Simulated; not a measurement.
# Pd3Y, a composed functional: a self-consistent calculation at fixed positions

Program: an electronic-structure code (development build), plane waves with its own PAW datasets. The cell matches entry 1522384 of the Crystallography Open Database, at 1.002 times its volume per atom.

## Input

Lengths are in Å, energies in eV and positions fractional. Keys for the starting density, mixing and convergence are left out.

```yaml
crystal:
  lattice:
    - [4.070163, 0.0, 0.0]
    - [0.0, 4.070163, 0.0]
    - [0.0, 0.0, 4.070163]
  atoms:
    - { symbol: Pd, position: [0.0, 0.5, 0.5], spin: 1.0 }
    - { symbol: Pd, position: [0.5, 0.0, 0.5], spin: 1.0 }
    - { symbol: Pd, position: [0.5, 0.5, 0.0], spin: 1.0 }
    - { symbol: "Y", position: [0.0, 0.0, 0.0] }
kpoints:
  mp_grid: { grid: [3, 3, 3], shift: [0, 0, 0] }
magnetization:
  spin_polarized: true
scf:
  occupations: { method: fermi_dirac }
hamiltonian:
  pseudopotentials: { kind: paw }
  xc:
    exchange: pbe
    correlation: pbe
    exx: [{ coeff: 0.17, omega: 0.939 }, { coeff: 0.125 }]
basis:
  ecutwfc: 420
```

## Result

The hybrid ran on the mesh above. Its free energy and density were then corrected to a 5×5×5 mesh, by adding the change that a PBE run showed between the two meshes.

- Free energy: -24776.4851 eV per cell, -6194.1213 eV per atom (its zero depends on the PAW datasets)
- Valence electrons: 65
- k-points at the start of the run: 4
- Spin: collinear, with every site's spin moment under 0.01 μB

Electrons near each atom are the smooth valence density's integral over a sphere (radii in Å: Pd 1.40, Y 1.40). The spheres may overlap, only waves up to 11 Å⁻¹ are summed, and the values aren't ionic charges.

| Atom | Electrons |
|---|---|
| Pd 1 | 17.42 |
| Pd 2 | 17.42 |
| Pd 3 | 17.42 |
| Y 4 | 9.06 |

Long-wave Fourier components of the smooth valence density, as its integral over the cell times exp(-iG·r), in electrons:

| h k l | d, Å | Re | Im |
|---|---|---|---|
| 0 0 1 | 4.070 | -7.12 | 0.00 |
| 0 1 0 | 4.070 | -7.12 | 0.00 |
| 1 0 0 | 4.070 | -7.12 | 0.00 |
| 0 1 1 | 2.878 | -6.31 | 0.00 |
| 0 1 -1 | 2.878 | -6.31 | 0.00 |
| 1 0 1 | 2.878 | -6.31 | 0.00 |
| 1 0 -1 | 2.878 | -6.31 | 0.00 |
| 1 1 0 | 2.878 | -6.31 | 0.00 |
| 1 -1 0 | 2.878 | -6.31 | 0.00 |
| 1 1 1 | 2.350 | 31.3 | 0.00 |
| 1 1 -1 | 2.350 | 31.3 | 0.00 |
| 1 -1 1 | 2.350 | 31.3 | 0.00 |
| 1 -1 -1 | 2.350 | 31.3 | 0.00 |
| 0 0 2 | 2.035 | 25.7 | 0.00 |

This state isn't known to be the ground state.
